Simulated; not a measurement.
# O2GaLi, PBE: a self-consistent calculation at fixed positions

Program: an electronic-structure code (development build), plane waves with its own PAW datasets. The cell is strained, with displaced atoms. It was generated, and needn't be a real material.

## Input

Lengths are in Å, energies in eV and positions fractional. Keys for the starting density, mixing and convergence are left out.

```yaml
crystal:
  lattice:
    - [2.900217, 0.019364, -0.013243]
    - [-1.433339, 2.49444, 0.043208]
    - [-1.466453, 0.894999, 4.9696]
  atoms:
    - { symbol: O, position: [0.252662, 0.756481, 0.738591] }
    - { symbol: O, position: [0.765297, 0.207928, 0.259217] }
    - { symbol: Ga, position: [0.545006, 0.485894, 0.511912] }
    - { symbol: Li, position: [0.983308, 0.963438, 0.988964] }
kpoints:
  mp_grid: { grid: [7, 7, 4], shift: [0.0, 0.0, 0.5] }
magnetization:
  spin_polarized: false
scf:
  occupations: { method: fermi_dirac }
  lower_state_search: "off"
hamiltonian:
  pseudopotentials: { kind: paw }
  xc: pbe
basis:
  ecutwfc: 420
```

## Result

- Free energy: -5125.1696 eV per cell, -1281.2924 eV per atom (its zero depends on the PAW datasets)
- Energy extrapolated to zero smearing: -5125.1696 eV per cell
- Valence electrons: 28
- k-points at the start of the run: 98
- Spin: not polarised

Electrons near each atom are the smooth valence density's integral over a sphere (radii in Å: O 0.95, Ga 1.40, Li 1.40). The spheres may overlap, only waves up to 11 Å⁻¹ are summed, and the values aren't ionic charges.

| Atom | Electrons |
|---|---|
| O 1 | 5.75 |
| O 2 | 5.68 |
| Ga 3 | 12.71 |
| Li 4 | 3.38 |

Long-wave Fourier components of the smooth valence density, as the integral over the cell of the density times exp(-iG·r), in electrons:

| h k l | d, Å | Re | Im |
|---|---|---|---|
| 0 0 1 | 4.949 | -9.26 | 0.93 |
| 1 0 0 | 2.491 | -5.79 | 2.41 |
| 0 0 2 | 2.474 | 1.97 | -1.08 |
| 1 -1 -1 | 2.469 | -7.03 | 2.22 |
| 0 1 0 | 2.457 | -5.20 | -0.18 |
| 0 1 1 | 2.393 | 2.04 | -0.28 |
| 1 0 -1 | 2.385 | 1.90 | -1.10 |
| 1 -1 0 | 2.349 | 1.79 | -1.84 |
| 1 0 1 | 2.094 | 14.7 | -2.59 |
| 1 -1 -2 | 2.092 | 14.9 | -3.15 |
| 0 1 -1 | 2.048 | 14.6 | 2.04 |
| 0 1 2 | 1.942 | -5.58 | 0.92 |
| 1 0 -2 | 1.917 | -4.73 | 0.84 |
| 1 -1 1 | 1.889 | -3.19 | 2.58 |

This state isn't known to be the ground state.
